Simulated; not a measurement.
# Si2S2Zr2, PBE0: a self-consistent calculation at fixed positions

Program: an electronic-structure code (development build), plane waves with its own PAW datasets. The cell is a known structure type with other elements put in, then strained and with its atoms displaced. It was generated, and needn't be a real material.

## Input

Lengths are in Å, energies in eV and positions fractional. Keys for the starting density, mixing and convergence are left out.

```yaml
crystal:
  lattice:
    - [3.514057, -0.092036, -0.036728]
    - [-0.092036, 3.602414, -0.017318]
    - [-0.083472, -0.03936, 7.730875]
  atoms:
    - { symbol: Si, position: [0.040286, 0.954551, 0.028849] }
    - { symbol: Si, position: [0.451207, 0.530653, 0.988542] }
    - { symbol: S, position: [0.014875, 0.501896, 0.632499] }
    - { symbol: S, position: [0.530322, 0.98122, 0.387607] }
    - { symbol: Zr, position: [0.035589, 0.503752, 0.252231] }
    - { symbol: Zr, position: [0.45548, 0.055616, 0.758245] }
kpoints:
  mp_grid: { grid: [3, 3, 2], shift: [0, 0, 0] }
magnetization:
  spin_polarized: false
scf:
  occupations: { method: cold, width: 0.1638 }
hamiltonian:
  pseudopotentials: { kind: paw }
  xc: pbe0
basis:
  ecutwfc: 420
```

## Result

The hybrid ran on the mesh above. Its free energy and density were then corrected to a 5×5×3 mesh, by adding the change that a PBE run showed between the two meshes.

- Free energy: -11455.3221 eV per cell, -1909.2203 eV per atom (its zero depends on the PAW datasets)
- Valence electrons: 44
- k-points at the start of the run: 10
- Spin: not polarised

Electrons near each atom are the smooth valence density's integral over a sphere (radii in Å: Si 1.40, S 1.32, Zr 1.40). The spheres may overlap, only waves up to 11 Å⁻¹ are summed, and the values aren't ionic charges.

| Atom | Electrons |
|---|---|
| Si 1 | 4.07 |
| Si 2 | 4.06 |
| S 3 | 5.49 |
| S 4 | 5.43 |
| Zr 5 | 10.26 |
| Zr 6 | 10.26 |

Long-wave Fourier components of the smooth valence density, as its integral over the cell times exp(-iG·r), in electrons:

| h k l | d, Å | Re | Im |
|---|---|---|---|
| 0 0 1 | 7.729 | -0.58 | 0.10 |
| 0 0 2 | 3.865 | -11.2 | 0.56 |
| 0 1 0 | 3.599 | -0.49 | -0.98 |
| 1 0 0 | 3.510 | 0.17 | -4.14 |
| 0 1 -1 | 3.276 | -2.59 | -7.73 |
| 0 1 1 | 3.249 | 2.76 | 8.24 |
| 1 0 -1 | 3.222 | -1.08 | 7.50 |
| 1 0 1 | 3.170 | 0.72 | -9.58 |
| 0 1 -2 | 2.648 | 0.75 | -2.22 |
| 1 0 -2 | 2.627 | -0.19 | 6.96 |
| 0 1 2 | 2.620 | 0.82 | 6.09 |
| 1 -1 0 | 2.580 | -11.3 | -1.20 |
| 0 0 3 | 2.576 | 2.96 | -0.61 |
| 1 0 2 | 2.571 | -1.06 | -2.45 |

This state isn't known to be the ground state.
